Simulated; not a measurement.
# Na2O6Fe4, PBE +U: a self-consistent calculation at fixed positions

Program: an electronic-structure code (development build), plane waves with its own PAW datasets. The cell matches entry 1529899 of the Crystallography Open Database, at 1.012 times its volume per atom.

## Input

Lengths are in Å, energies in eV and positions fractional. Keys for the starting density, mixing and convergence are left out.

```yaml
crystal:
  lattice:
    - [6.11831354, 0.0, 0.0]
    - [-1.52957839, 2.64930808, 0.0]
    - [0.0, 0.0, 7.80903228]
  atoms:
    - { symbol: Na, position: [0.0, 0.0, 0.5] }
    - { symbol: Na, position: [0.5, 0.0, 0.5] }
    - { symbol: O, position: [0.166665, 0.66667, 0.665] }
    - { symbol: O, position: [0.666665, 0.66667, 0.665] }
    - { symbol: O, position: [0.333335, 0.33333, 0.335] }
    - { symbol: O, position: [0.833335, 0.33333, 0.335] }
    - { symbol: O, position: [0.0, 0.0, 0.0] }
    - { symbol: O, position: [0.5, 0.0, 0.0] }
    - { symbol: Fe, position: [0.166665, 0.66667, 0.1647] }
    - { symbol: Fe, position: [0.666665, 0.66667, 0.1647] }
    - { symbol: Fe, position: [0.333335, 0.33333, 0.8353] }
    - { symbol: Fe, position: [0.833335, 0.33333, 0.8353] }
kpoints:
  mp_grid: { grid: [4, 7, 3], shift: [0.5, 0.0, 0.0] }
magnetization:
  spin_polarized: true
scf:
  occupations: { method: fermi_dirac }
hamiltonian:
  pseudopotentials: { kind: paw }
  xc: pbe
  hubbard:
    projectors: all-electron-ortho-atomic
    sites: [{ species: Fe, l: d, u_eff: 6.74 }]
basis:
  ecutwfc: 420
```

## Result

- Free energy: -24288.4604 eV per cell, -2024.0384 eV per atom (its zero depends on the PAW datasets)
- Energy extrapolated to zero smearing: -24288.3511 eV per cell
- Valence electrons: 118
- k-points at the start of the run: 42 (the crystal's symmetry wasn't imposed)
- Spin: collinear
- Total spin moment of the cell: about -14.0 μB

Electrons near each atom are the smooth valence density's integral over a sphere (radii in Å: Na 1.40, O 0.95, Fe 1.40). The spheres may overlap, only waves up to 11 Å⁻¹ are summed, and the values aren't ionic charges. The spin moments are the program's own, from other spheres that don't overlap.

| Atom | Electrons | Spin moment, μB |
|---|---|---|
| Na 1 | 8.93 | 0.00 |
| Na 2 | 8.93 | 0.00 |
| O 3 | 5.59 | 0.27 |
| O 4 | 5.59 | 0.27 |
| O 5 | 5.59 | 0.27 |
| O 6 | 5.59 | 0.27 |
| O 7 | 5.70 | -0.01 |
| O 8 | 5.70 | -0.01 |
| Fe 9 | 15.25 | -3.46 |
| Fe 10 | 15.25 | -3.46 |
| Fe 11 | 15.25 | -3.46 |
| Fe 12 | 15.25 | -3.46 |

Long-wave Fourier components of the smooth valence density, as its integral over the cell times exp(-iG·r), in electrons:

| h k l | d, Å | Re | Im |
|---|---|---|---|
| 0 0 1 | 7.809 | 13.3 | 0.00 |
| 0 0 2 | 3.905 | -9.32 | 0.00 |
| 1 -1 1 | 2.848 | 0.08 | 0.00 |
| 1 -1 -1 | 2.848 | -0.08 | 0.00 |
| 0 1 0 | 2.649 | -8.26 | 0.00 |
| 2 -1 0 | 2.649 | -8.26 | 0.00 |
| 2 0 0 | 2.649 | -8.19 | 0.00 |
| 0 0 3 | 2.603 | -30.0 | 0.00 |
| 0 1 1 | 2.509 | 7.58 | 0.00 |
| 0 1 -1 | 2.509 | -29.3 | 0.00 |
| 2 -1 1 | 2.509 | 7.57 | 0.00 |
| 2 -1 -1 | 2.509 | -29.3 | 0.00 |
| 2 0 1 | 2.509 | -29.1 | 0.00 |
| 2 0 -1 | 2.509 | 7.52 | 0.00 |

This state isn't known to be the ground state.
